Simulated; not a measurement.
# S8Sb8I8Se, a composed functional: a self-consistent calculation at fixed positions

Program: an electronic-structure code (development build), plane waves with its own PAW datasets. The cell is a crystal's, with a point defect. It was generated, and needn't be a real material.

## Input

Lengths are in Å, energies in eV and positions fractional. Keys for the starting density, mixing and convergence are left out.

```yaml
crystal:
  lattice:
    - [8.451589, -0.039053, -0.116417]
    - [-0.103501, 9.987117, 4.112767]
    - [-0.114086, -0.059899, 8.370962]
  atoms:
    - { symbol: S, position: [0.842735, 0.060316, 0.092363] }
    - { symbol: S, position: [0.830219, 0.054692, 0.593563] }
    - { symbol: S, position: [0.171157, 0.936855, 0.404681] }
    - { symbol: S, position: [0.157277, 0.947109, 0.902003] }
    - { symbol: S, position: [0.336555, 0.44795, 0.403408] }
    - { symbol: S, position: [0.337465, 0.435461, 0.90908] }
    - { symbol: S, position: [0.658976, 0.550943, 0.103054] }
    - { symbol: S, position: [0.66783, 0.564862, 0.582207] }
    - { symbol: Sb, position: [0.114506, 0.12579, 0.062127] }
    - { symbol: Sb, position: [0.113142, 0.130651, 0.565745] }
    - { symbol: Sb, position: [0.879855, 0.874507, 0.441268] }
    - { symbol: Sb, position: [0.880611, 0.871102, 0.939291] }
    - { symbol: Sb, position: [0.609079, 0.374768, 0.436555] }
    - { symbol: Sb, position: [0.616778, 0.370871, 0.936292] }
    - { symbol: Sb, position: [0.392324, 0.627567, 0.064968] }
    - { symbol: Sb, position: [0.382943, 0.629272, 0.57012] }
    - { symbol: I, position: [0.508519, 0.825888, 0.210073] }
    - { symbol: I, position: [0.503197, 0.828062, 0.710373] }
    - { symbol: I, position: [0.483887, 0.172654, 0.285286] }
    - { symbol: I, position: [0.488955, 0.180876, 0.784848] }
    - { symbol: I, position: [0.012591, 0.670304, 0.294845] }
    - { symbol: I, position: [0.020733, 0.678135, 0.784636] }
    - { symbol: I, position: [0.981855, 0.321981, 0.212346] }
    - { symbol: I, position: [0.981194, 0.323299, 0.710732] }
    - { symbol: Se, position: [0.357961, 0.016598, 0.609354] }
kpoints:
  mp_grid: { grid: [2, 2, 3], shift: [0.5, 0.5, 0.0] }
magnetization:
  spin_polarized: false
scf:
  occupations: { method: fermi_dirac, width: 0.037 }
  lower_state_search: "off"
hamiltonian:
  pseudopotentials: { kind: paw }
  xc: { exchange: r2scan, correlation: pbesol }
basis:
  ecutwfc: 500
```

## Result

- Free energy: -125123.5442 eV per cell, -5004.9418 eV per atom (its zero depends on the PAW datasets)
- Energy extrapolated to zero smearing: -125123.5442 eV per cell
- Valence electrons: 320
- k-points at the start of the run: 6
- Spin: not polarised

Electrons near each atom are the smooth valence density's integral over a sphere (radii in Å: S 1.32, Sb 1.40, I 1.40, Se 1.40). The spheres may overlap, only waves up to 11 Å⁻¹ are summed, and the values aren't ionic charges.

| Atom | Electrons |
|---|---|
| S 1 | 5.33 |
| S 2 | 5.28 |
| S 3 | 5.29 |
| S 4 | 5.34 |
| S 5 | 5.31 |
| S 6 | 5.28 |
| S 7 | 5.36 |
| S 8 | 5.26 |
| Sb 9 | 12.88 |
| Sb 10 | 13.00 |
| Sb 11 | 12.80 |
| Sb 12 | 12.82 |
| Sb 13 | 12.87 |
| Sb 14 | 12.89 |
| Sb 15 | 12.90 |
| Sb 16 | 12.84 |
| I 17 | 15.11 |
| I 18 | 15.26 |
| I 19 | 15.10 |
| I 20 | 15.12 |
| I 21 | 15.09 |
| I 22 | 15.09 |
| I 23 | 15.10 |
| I 24 | 15.09 |
| Se 25 | 15.60 |

Long-wave Fourier components of the smooth valence density, as its integral over the cell times exp(-iG·r), in electrons:

| h k l | d, Å | Re | Im |
|---|---|---|---|
| 0 1 0 | 10.016 | 15.5 | -2.27 |
| 1 0 0 | 8.449 | -10.6 | -12.1 |
| 0 0 1 | 7.762 | -12.7 | 9.71 |
| 0 1 1 | 7.681 | -9.53 | 9.68 |
| 1 -1 0 | 6.489 | 9.76 | -12.0 |
| 1 1 0 | 6.428 | 11.3 | -11.2 |
| 1 0 -1 | 5.779 | -2.04 | 13.4 |
| 1 -1 -1 | 5.767 | -0.30 | 15.1 |
| 1 0 1 | 5.655 | 14.0 | 4.22 |
| 1 1 1 | 5.604 | 13.7 | 2.32 |
| 0 1 -1 | 5.257 | -10.9 | -9.96 |
| 0 2 1 | 5.183 | -10.2 | 8.88 |
| 0 2 0 | 5.008 | -28.5 | -2.66 |
| 1 1 -1 | 4.483 | 4.53 | 10.2 |

This state isn't known to be the ground state.
